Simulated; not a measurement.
# EuZn4Sb3, PBE: a self-consistent calculation at fixed positions

Program: an electronic-structure code (development build), plane waves with its own PAW datasets. The cell is a known structure type with other elements put in, at an estimated volume. It was generated, and needn't be a real material.

## Input

Lengths are in Å, energies in eV and positions fractional. Keys for the starting density, mixing and convergence are left out.

```yaml
crystal:
  lattice:
    - [2.23637, 3.873499, 0.0]
    - [-2.23637, 3.873499, 0.0]
    - [0.0, -2.582333, 11.750226]
  atoms:
    - { symbol: Eu, position: [0.5, 0.5, 0.5], spin: 7.0 }
    - { symbol: Zn, position: [0.09206, 0.09206, 0.27618] }
    - { symbol: Zn, position: [0.90794, 0.90794, 0.72382] }
    - { symbol: Zn, position: [0.3006, 0.3006, 0.9018] }
    - { symbol: Zn, position: [0.6994, 0.6994, 0.0982] }
    - { symbol: Sb, position: [0.22599, 0.22599, 0.67797] }
    - { symbol: Sb, position: [0.77401, 0.77401, 0.32203] }
    - { symbol: Sb, position: [0.0, 0.0, 0.0] }
kpoints:
  mp_grid: { grid: [5, 5, 2], shift: [0.5, 0.5, 0.5] }
magnetization:
  spin_polarized: true
scf:
  occupations: { method: fermi_dirac }
hamiltonian:
  pseudopotentials: { kind: paw }
  xc: pbe
basis:
  ecutwfc: 420
```

## Result

- Free energy: -41497.7552 eV per cell, -5187.2194 eV per atom (its zero depends on the PAW datasets)
- Energy extrapolated to zero smearing: -41497.6973 eV per cell
- Valence electrons: 110
- k-points at the start of the run: 15
- Spin: collinear
- Total spin moment of the cell: about 7.2 μB

Electrons near each atom are the smooth valence density's integral over a sphere (radii in Å: Eu 1.40, Zn 1.40, Sb 1.40). The spheres may overlap, only waves up to 11 Å⁻¹ are summed, and the values aren't ionic charges. The spin moments are the program's own, from other spheres that don't overlap.

| Atom | Electrons | Spin moment, μB |
|---|---|---|
| Eu 1 | 14.83 | 6.89 |
| Zn 2 | 11.19 | 0.01 |
| Zn 3 | 11.19 | 0.01 |
| Zn 4 | 11.12 | 0.01 |
| Zn 5 | 11.12 | 0.01 |
| Sb 6 | 13.29 | -0.01 |
| Sb 7 | 13.29 | -0.01 |
| Sb 8 | 13.11 | 0.00 |

Long-wave Fourier components of the smooth valence density, as its integral over the cell times exp(-iG·r), in electrons:

| h k l | d, Å | Re | Im |
|---|---|---|---|
| 0 0 1 | 11.750 | 0.82 | 0.00 |
| 0 0 2 | 5.875 | -1.98 | 0.00 |
| 0 0 3 | 3.917 | 23.8 | 0.00 |
| 1 0 0 | 3.850 | 12.1 | 0.00 |
| 0 1 0 | 3.850 | 12.1 | 0.00 |
| 1 1 -1 | 3.850 | 12.1 | 0.00 |
| 1 0 -1 | 3.783 | -5.67 | 0.00 |
| 0 1 -1 | 3.783 | -5.67 | 0.00 |
| 1 1 0 | 3.783 | -5.67 | 0.00 |
| 0 1 1 | 3.546 | 30.7 | 0.00 |
| 1 0 1 | 3.546 | 30.7 | 0.00 |
| 1 1 -2 | 3.546 | 30.8 | 0.00 |
| 1 0 -2 | 3.395 | -22.8 | 0.00 |
| 0 1 -2 | 3.395 | -22.8 | 0.00 |

This state isn't known to be the ground state.
